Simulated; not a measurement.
# NiCl, r2SCAN: a self-consistent calculation at fixed positions

Program: an electronic-structure code (development build), plane waves with its own PAW datasets. The cell is a known structure type with other elements put in, at an estimated volume. It was generated, and needn't be a real material.

## Input

Lengths are in Å, energies in eV and positions fractional. Keys for the starting density, mixing and convergence are left out.

```yaml
crystal:
  lattice:
    - [3.310542, 0.0, 0.0]
    - [0.0, 3.310542, 0.0]
    - [0.0, 0.0, 3.310542]
  atoms:
    - { symbol: Ni, position: [0.5, 0.5, 0.5] }
    - { symbol: Cl, position: [0.0, 0.0, 0.0] }
kpoints:
  mp_grid: { grid: [5, 5, 5], shift: [0.0, 0.0, 0.0] }
magnetization:
  spin_polarized: false
scf:
  occupations: { method: fermi_dirac }
  lower_state_search: "off"
hamiltonian:
  pseudopotentials: { kind: paw }
  xc: r2scan
basis:
  ecutwfc: 500
```

## Result

- Free energy: -6927.8830 eV per cell, -3463.9415 eV per atom (its zero depends on the PAW datasets)
- Energy extrapolated to zero smearing: -6927.7946 eV per cell
- Valence electrons: 25
- k-points at the start of the run: 10
- Spin: not polarised

Electrons near each atom are the smooth valence density's integral over a sphere (radii in Å: Ni 1.38, Cl 1.28). The spheres may overlap, only waves up to 11 Å⁻¹ are summed, and the values aren't ionic charges.

| Atom | Electrons |
|---|---|
| Ni 1 | 16.84 |
| Cl 2 | 6.15 |

Long-wave Fourier components of the smooth valence density, as its integral over the cell times exp(-iG·r), in electrons:

| h k l | d, Å | Re | Im |
|---|---|---|---|
| 0 0 1 | 3.311 | -10.2 | 0.00 |
| 0 1 0 | 3.311 | -10.2 | 0.00 |
| 1 0 0 | 3.311 | -10.2 | 0.00 |
| 0 1 1 | 2.341 | 14.1 | 0.00 |
| 0 1 -1 | 2.341 | 14.1 | 0.00 |
| 1 0 1 | 2.341 | 14.1 | 0.00 |
| 1 0 -1 | 2.341 | 14.1 | 0.00 |
| 1 1 0 | 2.341 | 14.1 | 0.00 |
| 1 -1 0 | 2.341 | 14.1 | 0.00 |
| 1 1 1 | 1.911 | -9.13 | 0.00 |
| 1 1 -1 | 1.911 | -9.13 | 0.00 |
| 1 -1 1 | 1.911 | -9.13 | 0.00 |
| 1 -1 -1 | 1.911 | -9.13 | 0.00 |
| 0 0 2 | 1.655 | 9.50 | 0.00 |

This state isn't known to be the ground state.
